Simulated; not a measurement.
# GeCs2F6, r2SCAN: a self-consistent calculation at fixed positions

Program: an electronic-structure code (development build), plane waves with its own PAW datasets. The cell matches entry 1010286 of the Crystallography Open Database, at 0.974 times its volume per atom.

## Input

Lengths are in Å, energies in eV and positions fractional. Keys for the starting density, mixing and convergence are left out.

```yaml
crystal:
  lattice:
    - [0.0, 4.456125, 4.456125]
    - [4.456125, 0.0, 4.456125]
    - [4.456125, 4.456125, 0.0]
  atoms:
    - { symbol: Ge, position: [0.0, 0.0, 0.0] }
    - { symbol: Cs, position: [0.25, 0.25, 0.25] }
    - { symbol: Cs, position: [0.75, 0.75, 0.75] }
    - { symbol: F, position: [0.8, 0.2, 0.2] }
    - { symbol: F, position: [0.2, 0.8, 0.2] }
    - { symbol: F, position: [0.2, 0.8, 0.8] }
    - { symbol: F, position: [0.8, 0.2, 0.8] }
    - { symbol: F, position: [0.2, 0.2, 0.8] }
    - { symbol: F, position: [0.8, 0.8, 0.2] }
kpoints:
  mp_grid: { grid: [4, 4, 4], shift: [0.0, 0.0, 0.0] }
magnetization:
  spin_polarized: false
scf:
  occupations: { method: fermi_dirac }
  lower_state_search: "off"
hamiltonian:
  pseudopotentials: { kind: paw }
  xc: r2scan
basis:
  ecutwfc: 500
```

## Result

- Free energy: -20542.9876 eV per cell, -2282.5542 eV per atom (its zero depends on the PAW datasets)
- Energy extrapolated to zero smearing: -20542.9876 eV per cell
- Valence electrons: 74
- k-points at the start of the run: 8
- Spin: not polarised

Electrons near each atom are the smooth valence density's integral over a sphere (radii in Å: Ge 1.40, Cs 1.40, F 0.96). The spheres may overlap, only waves up to 11 Å⁻¹ are summed, and the values aren't ionic charges.

| Atom | Electrons |
|---|---|
| Ge 1 | 15.64 |
| Cs 2 | 6.68 |
| Cs 3 | 6.68 |
| F 4 | 6.79 |
| F 5 | 6.79 |
| F 6 | 6.79 |
| F 7 | 6.79 |
| F 8 | 6.79 |
| F 9 | 6.79 |

Long-wave Fourier components of the smooth valence density, as its integral over the cell times exp(-iG·r), in electrons:

| h k l | d, Å | Re | Im |
|---|---|---|---|
| 0 0 1 | 5.146 | 23.8 | 0.00 |
| 0 1 0 | 5.146 | 23.8 | 0.00 |
| 1 0 0 | 5.146 | 23.8 | 0.00 |
| 1 1 1 | 5.146 | 23.8 | 0.00 |
| 0 1 1 | 4.456 | 15.8 | 0.00 |
| 1 0 1 | 4.456 | 15.8 | 0.00 |
| 1 1 0 | 4.456 | 15.8 | 0.00 |
| 0 1 -1 | 3.151 | 9.22 | 0.00 |
| 1 0 -1 | 3.151 | 9.22 | 0.00 |
| 1 1 2 | 3.151 | 9.22 | 0.00 |
| 1 2 1 | 3.151 | 9.22 | 0.00 |
| 1 -1 0 | 3.151 | 9.22 | 0.00 |
| 2 1 1 | 3.151 | 9.22 | 0.00 |
| 0 1 2 | 2.687 | 6.87 | 0.00 |

This state isn't known to be the ground state.
